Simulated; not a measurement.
# Te6B2, r2SCAN: a self-consistent calculation at fixed positions

Program: an electronic-structure code (development build), plane waves with its own PAW datasets. The cell is a known structure type with other elements put in, at an estimated volume, with no exact symmetry. It was generated, and needn't be a real material.

## Input

Lengths are in Å, energies in eV and positions fractional. Keys for the starting density, mixing and convergence are left out.

```yaml
crystal:
  lattice:
    - [6.74822001, 0.04894836, 0.06381133]
    - [-3.33172024, 5.56958662, 0.01440512]
    - [0.06837383, 0.05729901, 7.16892469]
  atoms:
    - { symbol: Te, position: [0.331451, 0.009017, 0.26426] }
    - { symbol: Te, position: [0.311669, 0.317882, 0.739632] }
    - { symbol: Te, position: [0.965369, 0.306935, 0.295747] }
    - { symbol: Te, position: [0.680715, 0.997067, 0.754313] }
    - { symbol: Te, position: [0.665576, 0.652873, 0.243217] }
    - { symbol: Te, position: [0.987623, 0.672599, 0.762276] }
    - { symbol: B, position: [0.336305, 0.654648, 0.247741] }
    - { symbol: B, position: [0.632923, 0.332642, 0.757797] }
kpoints:
  mp_grid: { grid: [3, 3, 3], shift: [0.5, 0.0, 0.5] }
magnetization:
  spin_polarized: false
scf:
  occupations: { method: fermi_dirac, width: 0.0859 }
  lower_state_search: "off"
hamiltonian:
  pseudopotentials: { kind: paw }
  xc: r2scan
basis:
  ecutwfc: 500
```

## Result

- Free energy: -42276.4695 eV per cell, -5284.5587 eV per atom (its zero depends on the PAW datasets)
- Energy extrapolated to zero smearing: -42276.3737 eV per cell
- Valence electrons: 102
- k-points at the start of the run: 14
- Spin: not polarised

Electrons near each atom are the smooth valence density's integral over a sphere (radii in Å: Te 1.40, B 1.15). The spheres may overlap, only waves up to 11 Å⁻¹ are summed, and the values aren't ionic charges.

| Atom | Electrons |
|---|---|
| Te 1 | 13.92 |
| Te 2 | 14.03 |
| Te 3 | 13.89 |
| Te 4 | 13.91 |
| Te 5 | 13.96 |
| Te 6 | 13.94 |
| B 7 | 2.45 |
| B 8 | 2.57 |

Long-wave Fourier components of the smooth valence density, as its integral over the cell times exp(-iG·r), in electrons:

| h k l | d, Å | Re | Im |
|---|---|---|---|
| 0 0 1 | 7.167 | -3.99 | 0.60 |
| 1 0 0 | 5.815 | -0.42 | 3.31 |
| 1 -1 0 | 5.740 | 1.12 | -1.51 |
| 0 1 0 | 5.593 | 0.13 | -2.51 |
| 1 0 1 | 4.571 | -3.64 | 4.61 |
| 1 -1 1 | 4.497 | 2.80 | -0.46 |
| 1 -1 -1 | 4.464 | 0.29 | -4.75 |
| 1 0 -1 | 4.462 | -0.55 | -0.93 |
| 0 1 1 | 4.444 | 1.85 | 5.69 |
| 0 1 -1 | 4.375 | -1.85 | 4.62 |
| 0 0 2 | 3.584 | -64.9 | 7.72 |
| 2 -1 0 | 3.373 | -28.3 | -1.75 |
| 1 1 0 | 3.284 | -24.8 | -2.33 |
| 1 -2 0 | 3.244 | -27.9 | 1.09 |

This state isn't known to be the ground state.
